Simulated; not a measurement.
# DyAu, r2SCAN +U: a self-consistent calculation at fixed positions

Program: an electronic-structure code (development build), plane waves with its own PAW datasets. The cell is a known structure type with other elements put in, then strained and with its atoms displaced. It was generated, and needn't be a real material.

## Input

Lengths are in Å, energies in eV and positions fractional. Keys for the starting density, mixing and convergence are left out.

```yaml
crystal:
  lattice:
    - [3.56811, 0.003813, 0.126145]
    - [0.003813, 3.642213, 0.000464]
    - [0.126145, 0.000464, 3.61544]
  atoms:
    - { symbol: Dy, position: [0.512161, 0.500536, 0.520122], spin: 5.0 }
    - { symbol: Au, position: [0.021357, 0.975376, 0.012007] }
kpoints:
  mp_grid: { grid: [5, 5, 5], shift: [0.0, 0.5, 0.0] }
magnetization:
  spin_polarized: true
scf:
  occupations: { method: fermi_dirac, width: 0.0296 }
hamiltonian:
  pseudopotentials: { kind: paw }
  xc: r2scan
  hubbard:
    projectors: all-electron-ortho-atomic
    sites: [{ species: Dy, l: f, u: 3.17, j: 0.58 }]
basis:
  ecutwfc: 500
```

## Result

- Free energy: -23783.6231 eV per cell, -11891.8115 eV per atom (its zero depends on the PAW datasets)
- Energy extrapolated to zero smearing: -23783.6161 eV per cell
- Valence electrons: 39
- k-points at the start of the run: 63
- Spin: collinear
- Total spin moment of the cell: about 4.7 μB

Electrons near each atom are the smooth valence density's integral over a sphere (radii in Å: Dy 1.40, Au 1.40). The spheres may overlap, only waves up to 11 Å⁻¹ are summed, and the values aren't ionic charges. The spin moments are the program's own, from other spheres that don't overlap.

| Atom | Electrons | Spin moment, μB |
|---|---|---|
| Dy 1 | 17.84 | 4.52 |
| Au 2 | 17.94 | 0.01 |

Eigenvalues of the Hubbard occupation matrices (spin up; spin down):

- Dy 1 4f: 1.00 1.00 1.00 1.00 1.00 1.00 1.00; 0.00 0.00 0.00 0.00 0.56 0.99 0.99

Long-wave Fourier components of the smooth valence density, as its integral over the cell times exp(-iG·r), in electrons:

| h k l | d, Å | Re | Im |
|---|---|---|---|
| 0 1 0 | 3.642 | -0.77 | 2.16 |
| 0 0 1 | 3.609 | -0.56 | 0.77 |
| 1 0 0 | 3.562 | -0.72 | -0.73 |
| 1 0 1 | 2.629 | 21.2 | -4.44 |
| 0 1 1 | 2.564 | 21.0 | -0.65 |
| 0 1 -1 | 2.563 | 20.8 | 3.65 |
| 1 1 0 | 2.549 | 21.0 | -0.68 |
| 1 -1 0 | 2.544 | 20.6 | -3.64 |
| 1 0 -1 | 2.450 | 20.2 | -0.02 |
| 1 1 1 | 2.133 | -1.54 | 1.51 |
| 1 -1 1 | 2.130 | -2.02 | -0.88 |
| 1 1 -1 | 2.034 | -1.83 | 0.27 |
| 1 -1 -1 | 2.032 | -1.89 | -1.99 |
| 0 2 0 | 1.821 | 13.3 | 1.77 |

This state isn't known to be the ground state. An open f shell has many self-consistent states, and a run often ends in a higher one.
